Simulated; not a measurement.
# Sn2, LDA: a self-consistent calculation at fixed positions

Program: an electronic-structure code (development build), plane waves with its own PAW datasets. The cell matches entry 9008568 of the Crystallography Open Database, at 0.992 times its volume per atom.

## Input

Lengths are in Å, energies in eV and positions fractional. Keys for the starting density, mixing and convergence are left out.

```yaml
crystal:
  lattice:
    - [0.0, 3.23714249, 3.23714249]
    - [3.23714249, 0.0, 3.23714249]
    - [3.23714249, 3.23714249, 0.0]
  atoms:
    - { symbol: Sn, position: [0.0, 0.0, 0.0] }
    - { symbol: Sn, position: [0.25, 0.25, 0.25] }
kpoints:
  mp_grid: { grid: [5, 5, 5], shift: [0.0, 0.0, 0.0] }
magnetization:
  spin_polarized: false
scf:
  occupations: { method: fermi_dirac }
  lower_state_search: "off"
hamiltonian:
  pseudopotentials: { kind: paw }
  xc: lda
basis:
  ecutwfc: 420
```

## Result

- Free energy: -11758.9549 eV per cell, -5879.4775 eV per atom (its zero depends on the PAW datasets)
- Energy extrapolated to zero smearing: -11758.9483 eV per cell
- Valence electrons: 28
- k-points at the start of the run: 10
- Spin: not polarised

Electrons near each atom are the smooth valence density's integral over a sphere (radii in Å: Sn 1.40). The spheres may overlap, only waves up to 11 Å⁻¹ are summed, and the values aren't ionic charges.

| Atom | Electrons |
|---|---|
| Sn 1 | 12.35 |
| Sn 2 | 12.35 |

Long-wave Fourier components of the smooth valence density, as its integral over the cell times exp(-iG·r), in electrons:

| h k l | d, Å | Re | Im |
|---|---|---|---|
| 1 1 1 | 3.738 | 9.64 | 9.64 |
| 0 0 1 | 3.738 | 9.64 | -9.64 |
| 0 1 0 | 3.738 | 9.64 | -9.64 |
| 1 0 0 | 3.738 | 9.64 | -9.64 |
| 0 1 -1 | 2.289 | 12.3 | 0.00 |
| 1 0 -1 | 2.289 | 12.3 | 0.00 |
| 1 1 2 | 2.289 | 12.3 | 0.00 |
| 1 2 1 | 2.289 | 12.3 | 0.00 |
| 1 -1 0 | 2.289 | 12.3 | 0.00 |
| 2 1 1 | 2.289 | 12.3 | 0.00 |
| 0 1 2 | 1.952 | 4.98 | 4.98 |
| 0 2 1 | 1.952 | 4.98 | 4.98 |
| 1 0 2 | 1.952 | 4.98 | 4.98 |
| 1 2 0 | 1.952 | 4.98 | 4.98 |

This state isn't known to be the ground state.
